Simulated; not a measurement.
# Ag2Cd4Au2, BLYP: a self-consistent calculation at fixed positions

Program: an electronic-structure code (development build), plane waves with its own PAW datasets. The cell is strained, with displaced atoms. It was generated, and needn't be a real material.

## Input

Lengths are in Å, energies in eV and positions fractional. Keys for the starting density, mixing and convergence are left out.

```yaml
crystal:
  lattice:
    - [-3.270398, 6.676867, 3.288782]
    - [3.385495, -0.105401, 3.614682]
    - [3.226338, 3.289525, 0.053756]
  atoms:
    - { symbol: Ag, position: [0.998548, 0.008292, 0.008954] }
    - { symbol: Ag, position: [0.498631, 0.491202, 0.005513] }
    - { symbol: Cd, position: [0.123806, 0.365032, 0.254353] }
    - { symbol: Cd, position: [0.624383, 0.874309, 0.251721] }
    - { symbol: Cd, position: [0.376326, 0.137947, 0.745621] }
    - { symbol: Cd, position: [0.879201, 0.619253, 0.759459] }
    - { symbol: Au, position: [0.249301, 0.753808, 0.49554] }
    - { symbol: Au, position: [0.752562, 0.247117, 0.501332] }
kpoints:
  mp_grid: { grid: [3, 4, 5], shift: [0.5, 0.5, 0.5] }
magnetization:
  spin_polarized: false
scf:
  occupations: { method: fermi_dirac, width: 0.0329 }
  lower_state_search: "off"
hamiltonian:
  pseudopotentials: { kind: paw }
  xc: blyp
basis:
  ecutwfc: 420
```

## Result

- Free energy: -74644.1613 eV per cell, -9330.5202 eV per atom (its zero depends on the PAW datasets)
- Energy extrapolated to zero smearing: -74644.1582 eV per cell
- Valence electrons: 156
- k-points at the start of the run: 30
- Spin: not polarised

Electrons near each atom are the smooth valence density's integral over a sphere (radii in Å: Ag 1.40, Cd 1.40, Au 1.40). The spheres may overlap, only waves up to 11 Å⁻¹ are summed, and the values aren't ionic charges.

| Atom | Electrons |
|---|---|
| Ag 1 | 18.08 |
| Ag 2 | 18.08 |
| Cd 3 | 18.79 |
| Cd 4 | 18.78 |
| Cd 5 | 18.79 |
| Cd 6 | 18.79 |
| Au 7 | 17.85 |
| Au 8 | 17.86 |

Long-wave Fourier components of the smooth valence density, as its integral over the cell times exp(-iG·r), in electrons:

| h k l | d, Å | Re | Im |
|---|---|---|---|
| 1 0 0 | 7.617 | 0.64 | -0.19 |
| 0 1 0 | 4.303 | -0.06 | -3.61 |
| 1 -1 0 | 4.055 | 2.15 | 0.35 |
| 1 0 1 | 4.011 | 0.24 | 0.95 |
| 0 1 1 | 3.999 | -0.30 | -2.75 |
| 1 1 1 | 3.890 | -1.24 | -1.03 |
| 2 0 0 | 3.809 | 2.66 | 0.82 |
| 0 0 1 | 3.807 | 1.12 | -1.63 |
| 1 1 0 | 3.500 | -4.60 | 0.08 |
| 2 0 1 | 3.338 | -4.74 | 0.88 |
| 1 -1 -1 | 3.271 | -4.92 | 0.74 |
| 2 -1 0 | 3.130 | -2.07 | -0.57 |
| 2 1 1 | 3.099 | -1.02 | -1.24 |
| 1 0 -1 | 3.010 | 0.63 | 1.12 |

This state isn't known to be the ground state.
